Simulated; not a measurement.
# Ga4Ti2, PBE with spin-orbit coupling: a self-consistent calculation at fixed positions

Program: an electronic-structure code (development build), plane waves with its own PAW datasets. The cell is a known structure type with other elements put in, then strained and with its atoms displaced. It was generated, and needn't be a real material.

## Input

Lengths are in Å, energies in eV and positions fractional. Keys for the starting density, mixing and convergence are left out.

```yaml
crystal:
  lattice:
    - [-2.929053, 2.961314, 2.53907]
    - [2.948153, -2.978569, 2.581341]
    - [2.899031, 2.948547, -2.559134]
  atoms:
    - { symbol: Ga, position: [0.664434, 0.141703, 0.731656] }
    - { symbol: Ga, position: [0.08832, 0.325326, 0.465831] }
    - { symbol: Ga, position: [0.371093, 0.800738, 0.164358] }
    - { symbol: Ga, position: [0.817172, 0.6163, 0.489538] }
    - { symbol: Ti, position: [0.308821, 0.277262, 0.059937] }
    - { symbol: Ti, position: [0.738901, 0.69937, 0.911221] }
kpoints:
  mp_grid: { grid: [5, 5, 4], shift: [0.0, 0.0, 0.0] }
magnetization:
  noncollinear: true
  spin_orbit: true
scf:
  occupations: { method: fermi_dirac }
hamiltonian:
  pseudopotentials: { kind: paw_fr }
  xc: pbe
basis:
  ecutwfc: 420
```

## Result

- Free energy: -20128.3967 eV per cell, -3354.7328 eV per atom (its zero depends on the PAW datasets)
- Energy extrapolated to zero smearing: -20128.3084 eV per cell
- Valence electrons: 76
- k-points at the start of the run: 51
- Spin: spinor wavefunctions, with every site's spin moment under 0.01 μB

Electrons near each atom are the smooth valence density's integral over a sphere (radii in Å: Ga 1.40, Ti 1.40). The spheres may overlap, only waves up to 11 Å⁻¹ are summed, and the values aren't ionic charges.

| Atom | Electrons |
|---|---|
| Ga 1 | 12.33 |
| Ga 2 | 12.33 |
| Ga 3 | 12.47 |
| Ga 4 | 12.77 |
| Ti 5 | 11.49 |
| Ti 6 | 11.53 |

Long-wave Fourier components of the smooth valence density, as its integral over the cell times exp(-iG·r), in electrons:

| h k l | d, Å | Re | Im |
|---|---|---|---|
| 1 -1 0 | 4.178 | 1.92 | 2.42 |
| 0 0 1 | 4.135 | -0.42 | -0.06 |
| 0 1 -1 | 3.883 | 2.18 | 2.78 |
| 0 1 0 | 3.866 | -6.94 | -0.80 |
| 1 0 0 | 3.857 | -3.21 | 5.91 |
| 1 0 -1 | 3.838 | 4.12 | -8.62 |
| 1 -1 1 | 2.955 | 9.83 | -2.28 |
| 1 -1 -1 | 2.923 | 2.08 | -0.07 |
| 1 1 -1 | 2.560 | 18.9 | 3.53 |
| 1 -2 1 | 2.361 | 28.8 | -1.49 |
| 1 -2 0 | 2.349 | -21.7 | 4.30 |
| 2 -1 0 | 2.343 | 20.5 | 1.85 |
| 0 1 -2 | 2.339 | -14.8 | 5.88 |
| 1 0 1 | 2.334 | -31.0 | -7.17 |

This state isn't known to be the ground state.
